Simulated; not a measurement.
# Na2Au2S2, Hartree-Fock: a self-consistent calculation at fixed positions

Program: an electronic-structure code (development build), plane waves with its own PAW datasets. The cell is a known structure type with other elements put in, then strained and with its atoms displaced. It was generated, and needn't be a real material.

## Input

Lengths are in Å, energies in eV and positions fractional. Keys for the starting density, mixing and convergence are left out.

```yaml
crystal:
  lattice:
    - [2.865281, 3.47232, 0.050692]
    - [2.930334, -3.524562, -0.045593]
    - [-0.005274, -0.079972, -5.825576]
  atoms:
    - { symbol: Na, position: [0.380379, 0.648065, 0.751148] }
    - { symbol: Na, position: [0.635954, 0.368138, 0.252769] }
    - { symbol: Au, position: [0.98596, 0.996123, 0.002049] }
    - { symbol: Au, position: [0.983968, 0.009513, 0.479217] }
    - { symbol: S, position: [0.786898, 0.206056, 0.747281] }
    - { symbol: S, position: [0.210141, 0.806543, 0.243947] }
kpoints:
  mp_grid: { grid: [3, 3, 2], shift: [0, 0, 0] }
magnetization:
  spin_polarized: false
scf:
  occupations: { method: methfessel_paxton, width: 0.115 }
hamiltonian:
  pseudopotentials: { kind: paw }
  xc: hf
basis:
  ecutwfc: 420
```

## Result

The hybrid ran on the mesh above. Its free energy and density were then corrected to a 4×4×3 mesh, by adding the change that a PBE run showed between the two meshes.

- Free energy: -30766.4358 eV per cell, -5127.7393 eV per atom (its zero depends on the PAW datasets)
- Valence electrons: 68
- k-points at the start of the run: 10
- Spin: not polarised

Electrons near each atom are the smooth valence density's integral over a sphere (radii in Å: Na 1.40, Au 1.40, S 1.32). The spheres may overlap, only waves up to 11 Å⁻¹ are summed, and the values aren't ionic charges.

| Atom | Electrons |
|---|---|
| Na 1 | 8.23 |
| Na 2 | 8.26 |
| Au 3 | 18.77 |
| Au 4 | 18.57 |
| S 5 | 6.21 |
| S 6 | 6.40 |

Long-wave Fourier components of the smooth valence density, as the integral over the cell of the density times exp(-iG·r), in electrons:

| h k l | d, Å | Re | Im |
|---|---|---|---|
| 0 0 1 | 5.824 | 0.14 | -2.35 |
| 0 1 0 | 4.503 | 23.3 | -0.16 |
| 1 0 0 | 4.423 | 21.5 | 3.40 |
| 0 1 1 | 3.590 | -4.18 | -0.19 |
| 1 0 -1 | 3.555 | -3.47 | 2.04 |
| 0 1 -1 | 3.535 | 4.67 | 3.06 |
| 1 -1 0 | 3.497 | 18.8 | 2.68 |
| 1 0 1 | 3.490 | 3.93 | -2.94 |
| 1 -1 -1 | 3.035 | 15.9 | 0.75 |
| 1 -1 1 | 2.962 | -15.3 | -2.77 |
| 0 0 2 | 2.912 | 4.17 | 2.73 |
| 1 1 0 | 2.897 | 40.4 | 0.28 |
| 1 1 -1 | 2.596 | -0.75 | 2.27 |
| 1 1 1 | 2.592 | 0.73 | -0.84 |

This state isn't known to be the ground state.
